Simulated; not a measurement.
# Eu2As2Mn2F2, PBE: a self-consistent calculation at fixed positions

Program: an electronic-structure code (development build), plane waves with its own PAW datasets. The cell is strained, with displaced atoms. It was generated, and needn't be a real material.

## Input

Lengths are in Å, energies in eV and positions fractional. Keys for the starting density, mixing and convergence are left out.

```yaml
crystal:
  lattice:
    - [4.20943, -0.012307, 0.006931]
    - [-0.012307, 4.307399, -0.107777]
    - [0.015272, -0.237496, 9.476314]
  atoms:
    - { symbol: Eu, position: [0.50529, 0.990337, 0.330694] }
    - { symbol: Eu, position: [0.99814, 0.524161, 0.651221] }
    - { symbol: As, position: [0.002223, 0.542131, 0.166641] }
    - { symbol: As, position: [0.516483, 0.953203, 0.834254] }
    - { symbol: Mn, position: [0.994721, 0.005024, 0.998526] }
    - { symbol: Mn, position: [0.501632, 0.456993, 0.991853] }
    - { symbol: F, position: [0.516293, 0.521075, 0.512123] }
    - { symbol: F, position: [0.999494, 0.976754, 0.493487] }
kpoints:
  mp_grid: { grid: [4, 4, 2], shift: [0.0, 0.5, 0.0] }
magnetization:
  spin_polarized: false
scf:
  occupations: { method: fermi_dirac }
  lower_state_search: "off"
hamiltonian:
  pseudopotentials: { kind: paw }
  xc: pbe
basis:
  ecutwfc: 420
```

## Result

- Free energy: -36651.8592 eV per cell, -4581.4824 eV per atom (its zero depends on the PAW datasets)
- Energy extrapolated to zero smearing: -36650.8243 eV per cell
- Valence electrons: 108
- k-points at the start of the run: 16
- Spin: not polarised

Electrons near each atom are the smooth valence density's integral over a sphere (radii in Å: Eu 1.40, As 1.40, Mn 1.40, F 0.96). The spheres may overlap, only waves up to 11 Å⁻¹ are summed, and the values aren't ionic charges.

| Atom | Electrons |
|---|---|
| Eu 1 | 14.63 |
| Eu 2 | 14.64 |
| As 3 | 14.02 |
| As 4 | 14.06 |
| Mn 5 | 14.19 |
| Mn 6 | 14.17 |
| F 7 | 6.69 |
| F 8 | 6.68 |

Long-wave Fourier components of the smooth valence density, as its integral over the cell times exp(-iG·r), in electrons:

| h k l | d, Å | Re | Im |
|---|---|---|---|
| 0 0 1 | 9.467 | 12.8 | 0.12 |
| 0 0 2 | 4.734 | 14.5 | -0.12 |
| 0 1 0 | 4.303 | 0.45 | 7.45 |
| 1 0 0 | 4.209 | 0.10 | 2.84 |
| 0 1 -1 | 3.994 | 2.51 | -1.96 |
| 1 0 1 | 3.851 | -2.19 | -1.50 |
| 0 1 1 | 3.846 | 0.55 | -4.81 |
| 1 0 -1 | 3.842 | -0.18 | 1.76 |
| 0 1 -2 | 3.267 | -2.55 | -42.0 |
| 0 0 3 | 3.156 | 9.06 | 6.12 |
| 1 0 2 | 3.150 | 0.89 | -35.1 |
| 1 0 -2 | 3.141 | 3.21 | 35.8 |
| 0 1 2 | 3.108 | -0.46 | 30.0 |
| 1 -1 0 | 3.018 | -7.02 | -2.10 |

This state isn't known to be the ground state.
